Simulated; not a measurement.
# K4Os2F10, PBE: a self-consistent calculation at fixed positions

Program: an electronic-structure code (development build), plane waves with its own PAW datasets. The cell is a known structure type with other elements put in, then strained and with its atoms displaced. It was generated, and needn't be a real material.

## Input

Lengths are in Å, energies in eV and positions fractional. Keys for the starting density, mixing and convergence are left out.

```yaml
crystal:
  lattice:
    - [0.029023, 5.788619, 0.00139]
    - [6.577623, -2.86116, -0.006551]
    - [3.489792, 0.015958, -6.471876]
  atoms:
    - { symbol: K, position: [0.471291, 0.956139, 0.256243] }
    - { symbol: K, position: [0.530528, 0.057644, 0.747118] }
    - { symbol: K, position: [0.176126, 0.333823, 0.224992] }
    - { symbol: K, position: [0.825983, 0.673333, 0.771319] }
    - { symbol: Os, position: [0.183799, 0.372993, 0.725367] }
    - { symbol: Os, position: [0.82375, 0.618783, 0.278227] }
    - { symbol: F, position: [0.487368, 0.483389, 0.52276] }
    - { symbol: F, position: [0.991681, 0.499136, 0.503449] }
    - { symbol: F, position: [0.065888, 0.107692, 0.680098] }
    - { symbol: F, position: [0.950217, 0.888952, 0.324191] }
    - { symbol: F, position: [0.353252, 0.679864, 0.699446] }
    - { symbol: F, position: [0.667827, 0.325013, 0.306788] }
    - { symbol: F, position: [0.382304, 0.279108, 0.910666] }
    - { symbol: F, position: [0.104677, 0.719534, 0.09593] }
    - { symbol: F, position: [0.606907, 0.71127, 0.093276] }
    - { symbol: F, position: [0.919132, 0.280687, 0.90776] }
kpoints:
  mp_grid: { grid: [4, 3, 3], shift: [0.5, 0.0, 0.5] }
magnetization:
  spin_polarized: false
scf:
  occupations: { method: fermi_dirac }
  lower_state_search: "off"
hamiltonian:
  pseudopotentials: { kind: paw }
  xc: pbe
basis:
  ecutwfc: 420
```

## Result

- Free energy: -37005.6125 eV per cell, -2312.8508 eV per atom (its zero depends on the PAW datasets)
- Energy extrapolated to zero smearing: -37005.4187 eV per cell
- Valence electrons: 138
- k-points at the start of the run: 18
- Spin: not polarised

Electrons near each atom are the smooth valence density's integral over a sphere (radii in Å: K 1.40, Os 1.40, F 0.96). The spheres may overlap, only waves up to 11 Å⁻¹ are summed, and the values aren't ionic charges.

| Atom | Electrons |
|---|---|
| K 1 | 7.83 |
| K 2 | 7.84 |
| K 3 | 7.84 |
| K 4 | 7.84 |
| Os 5 | 16.21 |
| Os 6 | 15.93 |
| F 7 | 6.78 |
| F 8 | 6.80 |
| F 9 | 6.76 |
| F 10 | 6.75 |
| F 11 | 6.76 |
| F 12 | 6.81 |
| F 13 | 6.80 |
| F 14 | 6.85 |
| F 15 | 6.76 |
| F 16 | 6.91 |

Long-wave Fourier components of the smooth valence density, as its integral over the cell times exp(-iG·r), in electrons:

| h k l | d, Å | Re | Im |
|---|---|---|---|
| 0 0 1 | 6.469 | -3.99 | 1.06 |
| 0 1 1 | 5.946 | 29.0 | 0.23 |
| 0 1 0 | 5.799 | -26.4 | -1.48 |
| 1 0 0 | 5.198 | 9.43 | -1.69 |
| 1 -1 0 | 5.161 | 9.47 | -0.98 |
| 1 0 1 | 4.552 | 19.3 | -2.83 |
| 1 -1 -1 | 4.529 | 22.9 | -1.30 |
| 1 0 -1 | 3.687 | -23.0 | 0.34 |
| 1 -1 1 | 3.672 | -24.1 | 4.81 |
| 0 1 2 | 3.660 | 7.56 | 1.51 |
| 0 1 -1 | 3.558 | -10.6 | 0.34 |
| 1 1 1 | 3.495 | -6.82 | -1.14 |
| 1 -2 -1 | 3.462 | -11.0 | -0.19 |
| 0 2 1 | 3.294 | -18.7 | -2.88 |

This state isn't known to be the ground state.
